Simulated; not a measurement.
# B2Na2P4Cs4, r2SCAN with spin-orbit coupling: a self-consistent calculation at fixed positions

Program: an electronic-structure code (development build), plane waves with its own PAW datasets. The cell is a known structure type with other elements put in, then strained and with its atoms displaced. It was generated, and needn't be a real material.

## Input

Lengths are in Å, energies in eV and positions fractional. Keys for the starting density, mixing and convergence are left out.

```yaml
crystal:
  lattice:
    - [0.020559, 4.946249, 0.022202]
    - [6.42385, -2.447315, 0.04093]
    - [-0.140967, 2.426837, -10.387307]
  atoms:
    - { symbol: B, position: [0.532948, 0.994464, 0.004452] }
    - { symbol: Na, position: [0.299131, 0.488843, 0.871324] }
    - { symbol: Na, position: [0.686723, 0.542018, 0.133388] }
    - { symbol: P, position: [0.477843, 0.32917, 0.371852] }
    - { symbol: P, position: [0.507828, 0.698108, 0.637967] }
    - { symbol: Cs, position: [0.056551, 0.884557, 0.812998] }
    - { symbol: Cs, position: [0.978378, 0.146809, 0.176576] }
    - { symbol: B, position: [0.476894, 0.504908, 0.507305] }
    - { symbol: P, position: [0.381428, 0.74731, 0.06915] }
    - { symbol: P, position: [0.652558, 0.247789, 0.907098] }
    - { symbol: Cs, position: [0.180158, 0.76551, 0.399705] }
    - { symbol: Cs, position: [0.805682, 0.239041, 0.595508] }
kpoints:
  mp_grid: { grid: [4, 3, 2], shift: [0.5, 0.0, 0.0] }
magnetization:
  noncollinear: true
  spin_orbit: true
scf:
  occupations: { method: methfessel_paxton, width: 0.0269 }
hamiltonian:
  pseudopotentials: { kind: paw_fr }
  xc: r2scan
basis:
  ecutwfc: 500
```

## Result

- Free energy: -29023.0494 eV per cell, -2418.5874 eV per atom (its zero depends on the PAW datasets)
- Energy extrapolated to zero smearing: -29023.0494 eV per cell
- Valence electrons: 80
- k-points at the start of the run: 12
- Spin: spinor wavefunctions, with every site's spin moment under 0.01 μB

Electrons near each atom are the smooth valence density's integral over a sphere (radii in Å: B 1.15, Na 1.40, P 1.39, Cs 1.40). The spheres may overlap, only waves up to 11 Å⁻¹ are summed, and the values aren't ionic charges.

| Atom | Electrons |
|---|---|
| B 1 | 2.91 |
| Na 2 | 8.35 |
| Na 3 | 8.32 |
| P 4 | 4.76 |
| P 5 | 4.72 |
| Cs 6 | 6.74 |
| Cs 7 | 6.72 |
| B 8 | 3.01 |
| P 9 | 4.84 |
| P 10 | 4.56 |
| Cs 11 | 6.72 |
| Cs 12 | 6.73 |

Long-wave Fourier components of the smooth valence density, as its integral over the cell times exp(-iG·r), in electrons:

| h k l | d, Å | Re | Im |
|---|---|---|---|
| 0 0 1 | 10.396 | 7.15 | 0.76 |
| 0 1 0 | 6.433 | -9.13 | 1.05 |
| 0 1 -1 | 5.526 | -0.32 | -0.33 |
| 0 1 1 | 5.416 | -1.84 | 1.82 |
| 0 0 2 | 5.198 | 2.81 | 0.00 |
| 1 0 0 | 4.534 | -6.28 | -0.90 |
| 1 0 1 | 4.503 | 2.17 | 0.14 |
| 1 -1 0 | 4.495 | 1.38 | 2.36 |
| 1 -1 1 | 4.495 | -2.01 | -0.26 |
| 0 1 -2 | 4.088 | -1.68 | 0.39 |
| 0 1 2 | 3.999 | -3.63 | -0.12 |
| 1 0 -1 | 3.879 | -6.71 | 0.17 |
| 1 -1 -1 | 3.835 | 10.5 | 4.17 |
| 1 -1 2 | 3.835 | -3.00 | -0.15 |

This state isn't known to be the ground state.
